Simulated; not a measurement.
# H4I6O2K2, PBE: a self-consistent calculation at fixed positions

Program: an electronic-structure code (development build), plane waves with its own PAW datasets. The cell is a slab in vacuum. It was generated, and needn't be a real material.

## Input

Lengths are in Å, energies in eV and positions fractional. Keys for the starting density, mixing and convergence are left out.

```yaml
crystal:
  lattice:
    - [10.117363, 0.0, 0.0]
    - [-0.015105, 4.674817, 0.0]
    - [0.0, 0.0, 21.601278]
  atoms:
    - { symbol: H, position: [0.199203, 0.444302, 0.373357] }
    - { symbol: H, position: [0.788564, 0.917078, 0.169514] }
    - { symbol: H, position: [0.338534, 0.424451, 0.35905] }
    - { symbol: H, position: [0.645058, 0.88599, 0.154395] }
    - { symbol: I, position: [0.965098, 0.425582, 0.221007] }
    - { symbol: I, position: [0.03748, 0.884361, 0.020357] }
    - { symbol: O, position: [0.257949, 0.450052, 0.341305] }
    - { symbol: O, position: [0.733345, 0.917833, 0.139368] }
    - { symbol: I, position: [0.533487, 0.985476, 0.384953] }
    - { symbol: I, position: [0.448976, 0.439036, 0.181859] }
    - { symbol: K, position: [0.22584, 0.968995, 0.271436] }
    - { symbol: K, position: [0.760884, 0.419548, 0.067974] }
    - { symbol: I, position: [0.745023, 0.213017, 0.305789] }
    - { symbol: I, position: [0.23873, 0.686859, 0.099512] }
kpoints:
  mp_grid: { grid: [2, 4, 1], shift: [0.5, 0.0, 0.0] }
magnetization:
  spin_polarized: false
scf:
  occupations: { method: fermi_dirac }
  lower_state_search: "off"
hamiltonian:
  pseudopotentials: { kind: paw }
  xc: pbe
basis:
  ecutwfc: 420
```

## Result

- Free energy: -49357.2891 eV per cell, -3525.5207 eV per atom (its zero depends on the PAW datasets)
- Energy extrapolated to zero smearing: -49357.2890 eV per cell
- Valence electrons: 136
- k-points at the start of the run: 4
- Spin: not polarised

Electrons near each atom are the smooth valence density's integral over a sphere (radii in Å: H 0.66, I 1.40, O 0.95, K 1.40). The spheres may overlap, only waves up to 11 Å⁻¹ are summed, and the values aren't ionic charges.

| Atom | Electrons |
|---|---|
| H 1 | 1.21 |
| H 2 | 1.38 |
| H 3 | 1.21 |
| H 4 | 1.06 |
| I 5 | 15.06 |
| I 6 | 15.08 |
| O 7 | 6.10 |
| O 8 | 6.11 |
| I 9 | 15.04 |
| I 10 | 15.06 |
| K 11 | 7.80 |
| K 12 | 7.79 |
| I 13 | 14.96 |
| I 14 | 15.00 |

Long-wave Fourier components of the smooth valence density, as its integral over the cell times exp(-iG·r), in electrons:

| h k l | d, Å | Re | Im |
|---|---|---|---|
| 0 0 1 | 21.601 | 29.1 | -95.9 |
| 0 0 2 | 10.801 | -22.6 | -15.4 |
| 1 0 0 | 10.117 | 1.38 | -1.95 |
| 1 0 1 | 9.162 | 26.3 | -2.61 |
| 1 0 -1 | 9.162 | 23.5 | -15.3 |
| 1 0 2 | 7.384 | -0.88 | -20.3 |
| 1 0 -2 | 7.384 | 17.9 | 7.84 |
| 0 0 3 | 7.200 | 14.4 | -13.0 |
| 1 0 3 | 5.866 | 5.17 | 19.0 |
| 1 0 -3 | 5.866 | 17.4 | -10.2 |
| 0 0 4 | 5.400 | -7.90 | -14.5 |
| 2 0 0 | 5.059 | -4.78 | -2.23 |
| 2 0 1 | 4.925 | 2.47 | 9.07 |
| 2 0 -1 | 4.925 | -7.00 | -6.98 |

This state isn't known to be the ground state.
